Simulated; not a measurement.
# H2Si2Ga2Ca2, PBE: a self-consistent calculation at fixed positions

Program: an electronic-structure code (development build), plane waves with its own PAW datasets. The cell is strained, with displaced atoms. It was generated, and needn't be a real material.

## Input

Lengths are in Å, energies in eV and positions fractional. Keys for the starting density, mixing and convergence are left out.

```yaml
crystal:
  lattice:
    - [4.168399, -0.092804, -4.410762]
    - [-2.147635, 3.470317, 0.014547]
    - [4.14824, -0.065333, 4.393446]
  atoms:
    - { symbol: H, position: [0.350752, 0.310626, 0.28374] }
    - { symbol: H, position: [0.855099, 0.279565, 0.783959] }
    - { symbol: Si, position: [0.425541, 0.586765, 0.871168] }
    - { symbol: Si, position: [0.939927, 0.655591, 0.374165] }
    - { symbol: Ga, position: [0.011075, 0.31515, 0.609347] }
    - { symbol: Ga, position: [0.556785, 0.369039, 0.100286] }
    - { symbol: Ca, position: [0.97914, 0.978137, 0.948031] }
    - { symbol: Ca, position: [0.452378, 0.917241, 0.490781] }
kpoints:
  mp_grid: { grid: [4, 5, 4], shift: [0.0, 0.0, 0.0] }
magnetization:
  spin_polarized: false
scf:
  occupations: { method: fermi_dirac }
  lower_state_search: "off"
hamiltonian:
  pseudopotentials: { kind: paw }
  xc: pbe
basis:
  ecutwfc: 420
```

## Result

- Free energy: -12504.4770 eV per cell, -1563.0596 eV per atom (its zero depends on the PAW datasets)
- Energy extrapolated to zero smearing: -12504.4660 eV per cell
- Valence electrons: 56
- k-points at the start of the run: 42
- Spin: not polarised

Electrons near each atom are the smooth valence density's integral over a sphere (radii in Å: H 0.66, Si 1.40, Ga 1.40, Ca 1.40). The spheres may overlap, only waves up to 11 Å⁻¹ are summed, and the values aren't ionic charges.

| Atom | Electrons |
|---|---|
| H 1 | 0.68 |
| H 2 | 0.77 |
| Si 3 | 3.53 |
| Si 4 | 3.46 |
| Ga 5 | 12.62 |
| Ga 6 | 12.47 |
| Ca 7 | 8.56 |
| Ca 8 | 8.55 |

Long-wave Fourier components of the smooth valence density, as its integral over the cell times exp(-iG·r), in electrons:

| h k l | d, Å | Re | Im |
|---|---|---|---|
| 1 0 0 | 5.475 | 1.06 | 1.59 |
| 0 0 1 | 5.473 | -0.07 | 2.66 |
| 1 0 -1 | 4.402 | -7.52 | -7.79 |
| 1 -1 0 | 3.707 | 1.32 | 1.54 |
| 0 1 -1 | 3.687 | -4.12 | -4.67 |
| 1 -1 1 | 3.617 | 4.46 | -16.2 |
| 1 0 1 | 3.494 | -3.19 | 18.0 |
| 0 1 0 | 3.429 | -1.65 | -11.4 |
| 2 -1 0 | 2.804 | 6.71 | 15.8 |
| 0 1 -2 | 2.785 | 21.9 | -10.6 |
| 2 0 0 | 2.737 | 25.1 | -0.17 |
| 0 0 2 | 2.736 | 12.2 | -10.8 |
| 1 -1 -1 | 2.713 | 26.0 | -10.2 |
| 2 0 -1 | 2.706 | 1.96 | -8.14 |

This state isn't known to be the ground state.
